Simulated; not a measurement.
# K2ScF6Na, a composed functional: a self-consistent calculation at fixed positions

Program: an electronic-structure code (development build), plane waves with its own PAW datasets. The cell matches entry 4344485 of the Crystallography Open Database, at 1.042 times its volume per atom.

## Input

Lengths are in Å, energies in eV and positions fractional. Keys for the starting density, mixing and convergence are left out.

```yaml
crystal:
  lattice:
    - [0.0, 4.294929, 4.294929]
    - [4.294929, 0.0, 4.294929]
    - [4.294929, 4.294929, 0.0]
  atoms:
    - { symbol: K, position: [0.25, 0.25, 0.25] }
    - { symbol: K, position: [0.75, 0.75, 0.75] }
    - { symbol: Sc, position: [0.0, 0.0, 0.0] }
    - { symbol: F, position: [0.7658, 0.2342, 0.2342] }
    - { symbol: F, position: [0.2342, 0.7658, 0.2342] }
    - { symbol: F, position: [0.2342, 0.7658, 0.7658] }
    - { symbol: F, position: [0.7658, 0.2342, 0.7658] }
    - { symbol: F, position: [0.2342, 0.2342, 0.7658] }
    - { symbol: F, position: [0.7658, 0.7658, 0.2342] }
    - { symbol: Na, position: [0.5, 0.5, 0.5] }
kpoints:
  mp_grid: { grid: [2, 2, 2], shift: [0, 0, 0] }
magnetization:
  spin_polarized: false
scf:
  occupations: { method: fermi_dirac }
hamiltonian:
  pseudopotentials: { kind: paw }
  xc: { exchange: pbe, correlation: pbe, exx: { coeff: 0.377 } }
basis:
  ecutwfc: 420
```

## Result

The hybrid ran on the mesh above. Its free energy and density were then corrected to a 4×4×4 mesh, by adding the change that a PBE run showed between the two meshes.

- Free energy: -11569.0892 eV per cell, -1156.9089 eV per atom (its zero depends on the PAW datasets)
- Valence electrons: 80
- k-points at the start of the run: 3
- Spin: not polarised

Electrons near each atom are the smooth valence density's integral over a sphere (radii in Å: K 1.40, Sc 1.40, F 0.96, Na 1.40). The spheres may overlap, only waves up to 11 Å⁻¹ are summed, and the values aren't ionic charges.

| Atom | Electrons |
|---|---|
| K 1 | 7.79 |
| K 2 | 7.79 |
| Sc 3 | 10.15 |
| F 4 | 6.78 |
| F 5 | 6.78 |
| F 6 | 6.78 |
| F 7 | 6.78 |
| F 8 | 6.78 |
| F 9 | 6.78 |
| Na 10 | 8.42 |

Long-wave Fourier components of the smooth valence density, as its integral over the cell times exp(-iG·r), in electrons:

| h k l | d, Å | Re | Im |
|---|---|---|---|
| 0 0 1 | 4.959 | 4.48 | 0.00 |
| 0 1 0 | 4.959 | 4.48 | 0.00 |
| 1 0 0 | 4.959 | 4.48 | 0.00 |
| 1 1 1 | 4.959 | 4.48 | 0.00 |
| 0 1 1 | 4.295 | 15.4 | 0.00 |
| 1 0 1 | 4.295 | 15.4 | 0.00 |
| 1 1 0 | 4.295 | 15.4 | 0.00 |
| 0 1 -1 | 3.037 | 12.4 | 0.00 |
| 1 0 -1 | 3.037 | 12.4 | 0.00 |
| 1 1 2 | 3.037 | 12.4 | 0.00 |
| 1 2 1 | 3.037 | 12.4 | 0.00 |
| 1 -1 0 | 3.037 | 12.4 | 0.00 |
| 2 1 1 | 3.037 | 12.4 | 0.00 |
| 0 1 2 | 2.590 | -1.79 | 0.00 |

This state isn't known to be the ground state.
